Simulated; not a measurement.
# Ge4Th2Ru4, PBE: a self-consistent calculation at fixed positions

Program: an electronic-structure code (development build), plane waves with its own PAW datasets. The cell is strained, with displaced atoms. It was generated, and needn't be a real material.

## Input

Lengths are in Å, energies in eV and positions fractional. Keys for the starting density, mixing and convergence are left out.

```yaml
crystal:
  lattice:
    - [-1.964908, 6.218911, 4.872504]
    - [4.375422, 0.100293, 0.062072]
    - [2.165494, 2.285495, -5.059924]
  atoms:
    - { symbol: Ge, position: [0.202919, 0.377748, 0.456568] }
    - { symbol: Ge, position: [0.685591, 0.354861, 0.938082] }
    - { symbol: Ge, position: [0.32167, 0.617827, 0.053625] }
    - { symbol: Ge, position: [0.802657, 0.612263, 0.568895] }
    - { symbol: Th, position: [0.999462, 0.993861, 0.002996] }
    - { symbol: Th, position: [0.485579, 0.991077, 0.512122] }
    - { symbol: Ru, position: [0.373882, 0.264304, 0.879008] }
    - { symbol: Ru, position: [0.877875, 0.256963, 0.363201] }
    - { symbol: Ru, position: [0.132374, 0.754434, 0.625901] }
    - { symbol: Ru, position: [0.641595, 0.772426, 0.123985] }
kpoints:
  mp_grid: { grid: [3, 5, 4], shift: [0.5, 0.0, 0.0] }
magnetization:
  spin_polarized: false
scf:
  occupations: { method: fermi_dirac }
  lower_state_search: "off"
hamiltonian:
  pseudopotentials: { kind: paw }
  xc: pbe
basis:
  ecutwfc: 420
```

## Result

- Free energy: -67167.9721 eV per cell, -6716.7972 eV per atom (its zero depends on the PAW datasets)
- Energy extrapolated to zero smearing: -67167.8792 eV per cell
- Valence electrons: 144
- k-points at the start of the run: 31
- Spin: not polarised

Electrons near each atom are the smooth valence density's integral over a sphere (radii in Å: Ge 1.40, Th 1.40, Ru 1.40). The spheres may overlap, only waves up to 11 Å⁻¹ are summed, and the values aren't ionic charges.

| Atom | Electrons |
|---|---|
| Ge 1 | 13.45 |
| Ge 2 | 13.52 |
| Ge 3 | 13.43 |
| Ge 4 | 13.29 |
| Th 5 | 8.47 |
| Th 6 | 8.51 |
| Ru 7 | 15.39 |
| Ru 8 | 15.20 |
| Ru 9 | 15.28 |
| Ru 10 | 15.31 |

Long-wave Fourier components of the smooth valence density, as the integral over the cell of the density times exp(-iG·r), in electrons:

| h k l | d, Å | Re | Im |
|---|---|---|---|
| 1 0 0 | 7.703 | -1.83 | -0.46 |
| 0 0 1 | 5.387 | 1.08 | 2.08 |
| 1 0 -1 | 5.039 | -38.3 | 4.44 |
| 0 1 0 | 4.054 | -18.9 | -1.30 |
| 1 0 1 | 3.977 | -15.1 | 1.24 |
| 1 -1 -1 | 3.966 | -18.0 | 2.24 |
| 0 1 1 | 3.884 | 1.53 | -3.27 |
| 2 0 0 | 3.852 | -23.9 | 2.70 |
| 1 -1 0 | 3.779 | 0.62 | 1.16 |
| 2 0 -1 | 3.580 | -0.36 | 1.44 |
| 1 1 0 | 3.423 | 0.79 | 2.14 |
| 2 -1 -1 | 3.252 | -0.64 | -5.58 |
| 1 1 1 | 3.120 | 7.51 | 5.06 |
| 2 -1 0 | 2.975 | 7.16 | -3.26 |

This state isn't known to be the ground state.
